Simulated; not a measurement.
# Rh2Si2Pr, PBE: a self-consistent calculation at fixed positions

Program: an electronic-structure code (development build), plane waves with its own PAW datasets. The cell is a known structure type with other elements put in, then strained and with its atoms displaced. It was generated, and needn't be a real material.

## Input

Lengths are in Å, energies in eV and positions fractional. Keys for the starting density, mixing and convergence are left out.

```yaml
crystal:
  lattice:
    - [-0.00441, 4.165584, 0.026071]
    - [4.18163, -0.00441, 0.001184]
    - [2.087224, 2.050071, -4.8512]
  atoms:
    - { symbol: Rh, position: [0.748541, 0.246807, 0.492573] }
    - { symbol: Rh, position: [0.243304, 0.740891, 0.5041] }
    - { symbol: Si, position: [0.371914, 0.378222, 0.2538] }
    - { symbol: Si, position: [0.644178, 0.611159, 0.741407] }
    - { symbol: Pr, position: [0.030019, 0.01427, 0.989248] }
kpoints:
  mp_grid: { grid: [5, 5, 4], shift: [0.0, 0.0, 0.0] }
magnetization:
  spin_polarized: false
scf:
  occupations: { method: fermi_dirac }
  lower_state_search: "off"
hamiltonian:
  pseudopotentials: { kind: paw }
  xc: pbe
basis:
  ecutwfc: 420
```

## Result

- Free energy: -21016.6594 eV per cell, -4203.3319 eV per atom (its zero depends on the PAW datasets)
- Energy extrapolated to zero smearing: -21016.4350 eV per cell
- Valence electrons: 55
- k-points at the start of the run: 51
- Spin: not polarised

Electrons near each atom are the smooth valence density's integral over a sphere (radii in Å: Rh 1.40, Si 1.40, Pr 1.40). The spheres may overlap, only waves up to 11 Å⁻¹ are summed, and the values aren't ionic charges.

| Atom | Electrons |
|---|---|
| Rh 1 | 16.55 |
| Rh 2 | 16.56 |
| Si 3 | 3.84 |
| Si 4 | 3.86 |
| Pr 5 | 10.43 |

Long-wave Fourier components of the smooth valence density, as its integral over the cell times exp(-iG·r), in electrons:

| h k l | d, Å | Re | Im |
|---|---|---|---|
| 0 0 1 | 4.864 | -19.3 | 0.32 |
| 1 0 0 | 3.847 | 5.37 | -1.29 |
| 0 1 0 | 3.843 | 4.23 | -0.80 |
| 0 1 1 | 3.841 | 4.69 | -0.32 |
| 1 0 1 | 3.812 | 5.22 | -0.80 |
| 1 -1 0 | 2.954 | -13.8 | -0.45 |
| 1 1 1 | 2.948 | -13.8 | -2.74 |
| 1 0 -1 | 2.575 | 4.17 | -1.19 |
| 0 1 -1 | 2.563 | 6.10 | -0.63 |
| 0 1 2 | 2.562 | 6.24 | 0.31 |
| 1 0 2 | 2.543 | 4.03 | -0.30 |
| 1 -1 -1 | 2.535 | 22.1 | -1.09 |
| 1 1 0 | 2.532 | 22.1 | 0.04 |
| 1 -1 1 | 2.516 | 22.2 | -0.17 |

This state isn't known to be the ground state.
